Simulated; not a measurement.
# As, r2SCAN: a self-consistent calculation at fixed positions

Program: an electronic-structure code (development build), plane waves with its own PAW datasets. The system is an isolated atom, molecule or cluster in a periodic box.

## Input

Lengths are in Å, energies in eV and positions fractional. Keys for the starting density, mixing and convergence are left out.

```yaml
crystal:
  lattice:
    - [10.174042, 0.0, 0.0]
    - [0.0, 9.441924, 0.0]
    - [0.0, 0.0, 8.510189]
  atoms:
    - { symbol: As, position: [0.723845, 0.978421, 0.625754] }
kpoints:
  mp_grid: { grid: [1, 1, 1], shift: [0.0, 0.0, 0.0] }
magnetization:
  spin_polarized: false
scf:
  occupations: { method: gaussian, width: 0.0221 }
  lower_state_search: "off"
hamiltonian:
  pseudopotentials: { kind: paw }
  xc: r2scan
basis:
  ecutwfc: 500
```

## Result

- Free energy: -4859.4583 eV per cell, -4859.4583 eV per atom (its zero depends on the PAW datasets)
- Energy extrapolated to zero smearing: -4859.4396 eV per cell
- Valence electrons: 15
- k-points at the start of the run: 1
- Spin: not polarised

Electrons near each atom are the smooth valence density's integral over a sphere (radii in Å: As 1.40). The spheres may overlap, only waves up to 11 Å⁻¹ are summed, and the values aren't ionic charges.

| Atom | Electrons |
|---|---|
| As 1 | 13.44 |

Long-wave Fourier components of the smooth valence density, as its integral over the cell times exp(-iG·r), in electrons:

| h k l | d, Å | Re | Im |
|---|---|---|---|
| 1 0 0 | 10.174 | -2.35 | 14.1 |
| 0 1 0 | 9.442 | 14.1 | 1.92 |
| 0 0 1 | 8.510 | -9.90 | 10.0 |
| 1 1 0 | 6.921 | -4.03 | 13.0 |
| 1 -1 0 | 6.921 | -0.39 | 13.6 |
| 1 0 1 | 6.528 | -7.90 | -10.9 |
| 1 0 -1 | 6.528 | 11.0 | -7.80 |
| 0 1 1 | 6.321 | -10.6 | 8.16 |
| 0 1 -1 | 6.321 | -8.06 | -10.7 |
| 1 1 1 | 5.369 | -6.06 | -11.4 |
| 1 1 -1 | 5.369 | 11.4 | -5.96 |
| 1 -1 1 | 5.369 | -8.89 | -9.32 |
| 1 -1 -1 | 5.369 | 9.40 | -8.80 |
| 2 0 0 | 5.087 | -12.0 | -4.09 |

This state isn't known to be the ground state.
